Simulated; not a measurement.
# SrZrO3, r2SCANh: a self-consistent calculation at fixed positions

Program: an electronic-structure code (development build), plane waves with its own PAW datasets. The cell is strained, with displaced atoms. It was generated, and needn't be a real material.

## Input

Lengths are in Å, energies in eV and positions fractional. Keys for the starting density, mixing and convergence are left out.

```yaml
crystal:
  lattice:
    - [4.098145, -0.021162, 0.007515]
    - [-0.021162, 4.076853, 0.005982]
    - [0.007515, 0.005982, 4.078341]
  atoms:
    - { symbol: Sr, position: [0.496181, 0.502149, 0.508945] }
    - { symbol: Zr, position: [0.968574, 0.975416, 0.991434] }
    - { symbol: O, position: [0.501697, 0.980495, 0.004532] }
    - { symbol: O, position: [0.013254, 0.49952, 0.015378] }
    - { symbol: O, position: [0.001191, 0.008261, 0.505633] }
kpoints:
  mp_grid: { grid: [3, 3, 3], shift: [0, 0, 0] }
magnetization:
  spin_polarized: false
scf:
  occupations: { method: fermi_dirac, width: 0.0134 }
hamiltonian:
  pseudopotentials: { kind: paw }
  xc: r2scanh
basis:
  ecutwfc: 500
```

## Result

The hybrid ran on the mesh above. Its free energy and density were then corrected to a 5×5×5 mesh, by adding the change that an r2SCAN run showed between the two meshes.

- Free energy: -9464.7011 eV per cell, -1892.9402 eV per atom (its zero depends on the PAW datasets)
- Valence electrons: 40
- k-points at the start of the run: 14
- Spin: not polarised

Electrons near each atom are the smooth valence density's integral over a sphere (radii in Å: Sr 1.40, Zr 1.40, O 0.95). The spheres may overlap, only waves up to 11 Å⁻¹ are summed, and the values aren't ionic charges.

| Atom | Electrons |
|---|---|
| Sr 1 | 7.97 |
| Zr 2 | 10.84 |
| O 3 | 5.83 |
| O 4 | 5.82 |
| O 5 | 5.82 |

Long-wave Fourier components of the smooth valence density, as the integral over the cell of the density times exp(-iG·r), in electrons:

| h k l | d, Å | Re | Im |
|---|---|---|---|
| 1 0 0 | 4.098 | 6.71 | 0.95 |
| 0 0 1 | 4.078 | 6.83 | 0.29 |
| 0 1 0 | 4.077 | 6.72 | 1.64 |
| 1 -1 0 | 2.905 | 5.64 | 1.61 |
| 1 0 1 | 2.896 | 5.32 | 0.85 |
| 0 1 1 | 2.888 | 5.42 | 2.12 |
| 1 0 -1 | 2.885 | 5.46 | 1.02 |
| 0 1 -1 | 2.879 | 5.45 | 1.06 |
| 1 1 0 | 2.875 | 5.19 | 1.59 |
| 1 -1 1 | 2.367 | -10.2 | 1.75 |
| 1 -1 -1 | 2.366 | -10.3 | -0.30 |
| 1 1 1 | 2.355 | -10.5 | 2.58 |
| 1 1 -1 | 2.345 | -10.3 | 0.55 |
| 2 0 0 | 2.049 | 15.1 | 0.74 |

This state isn't known to be the ground state.
